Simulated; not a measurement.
# Mn4Ge2O8, revPBE: a self-consistent calculation at fixed positions

Program: an electronic-structure code (development build), plane waves with its own PAW datasets. The cell is strained, with displaced atoms. It was generated, and needn't be a real material.

## Input

Lengths are in Å, energies in eV and positions fractional. Keys for the starting density, mixing and convergence are left out.

```yaml
crystal:
  lattice:
    - [5.236861, -0.000238, -0.00163]
    - [-0.00042, 9.228773, 0.003968]
    - [-0.000915, 0.001264, 2.942097]
  atoms:
    - { symbol: Mn, position: [0.08283, 0.324966, 0.504044] }
    - { symbol: Mn, position: [0.933676, 0.669792, 0.476776] }
    - { symbol: Mn, position: [0.583494, 0.176543, 0.589286] }
    - { symbol: Mn, position: [0.442577, 0.821932, 0.506451] }
    - { symbol: Ge, position: [0.996535, 0.991828, 0.015602] }
    - { symbol: Ge, position: [0.517136, 0.509391, 0.029861] }
    - { symbol: O, position: [0.225194, 0.039533, 0.528585] }
    - { symbol: O, position: [0.753043, 0.973473, 0.55988] }
    - { symbol: O, position: [0.729658, 0.457937, 0.448315] }
    - { symbol: O, position: [0.27326, 0.536338, 0.514719] }
    - { symbol: O, position: [0.347915, 0.314602, 0.007151] }
    - { symbol: O, position: [0.601251, 0.690256, 0.955946] }
    - { symbol: O, position: [0.894094, 0.194334, 0.03251] }
    - { symbol: O, position: [0.136896, 0.815999, 0.990732] }
kpoints:
  mp_grid: { grid: [4, 2, 6], shift: [0.0, 0.5, 0.5] }
magnetization:
  spin_polarized: false
scf:
  occupations: { method: fermi_dirac }
  lower_state_search: "off"
hamiltonian:
  pseudopotentials: { kind: paw }
  xc: revpbe
basis:
  ecutwfc: 420
```

## Result

- Free energy: -28746.1283 eV per cell, -2053.2949 eV per atom (its zero depends on the PAW datasets)
- Energy extrapolated to zero smearing: -28745.7709 eV per cell
- Valence electrons: 136
- k-points at the start of the run: 24
- Spin: not polarised

Electrons near each atom are the smooth valence density's integral over a sphere (radii in Å: Mn 1.40, Ge 1.40, O 0.95). The spheres may overlap, only waves up to 11 Å⁻¹ are summed, and the values aren't ionic charges.

| Atom | Electrons |
|---|---|
| Mn 1 | 14.59 |
| Mn 2 | 14.25 |
| Mn 3 | 14.34 |
| Mn 4 | 14.52 |
| Ge 5 | 14.40 |
| Ge 6 | 14.73 |
| O 7 | 5.71 |
| O 8 | 5.73 |
| O 9 | 5.80 |
| O 10 | 5.71 |
| O 11 | 5.68 |
| O 12 | 5.79 |
| O 13 | 5.68 |
| O 14 | 5.72 |

Long-wave Fourier components of the smooth valence density, as its integral over the cell times exp(-iG·r), in electrons:

| h k l | d, Å | Re | Im |
|---|---|---|---|
| 0 1 0 | 9.229 | -0.76 | 0.55 |
| 1 0 0 | 5.237 | -0.39 | 0.30 |
| 0 2 0 | 4.614 | -2.69 | -0.60 |
| 1 -1 0 | 4.555 | 10.4 | 3.13 |
| 1 1 0 | 4.554 | 9.95 | -2.13 |
| 1 -2 0 | 3.462 | -16.5 | 1.12 |
| 1 2 0 | 3.462 | 17.6 | 3.25 |
| 0 3 0 | 3.076 | 1.02 | 3.04 |
| 0 0 1 | 2.942 | -20.4 | 3.74 |
| 0 1 1 | 2.804 | 4.48 | 6.79 |
| 0 1 -1 | 2.802 | -1.85 | -6.47 |
| 1 -3 0 | 2.653 | 42.3 | -4.23 |
| 1 3 0 | 2.652 | 42.1 | -0.35 |
| 2 0 0 | 2.618 | 25.1 | -5.75 |

This state isn't known to be the ground state.
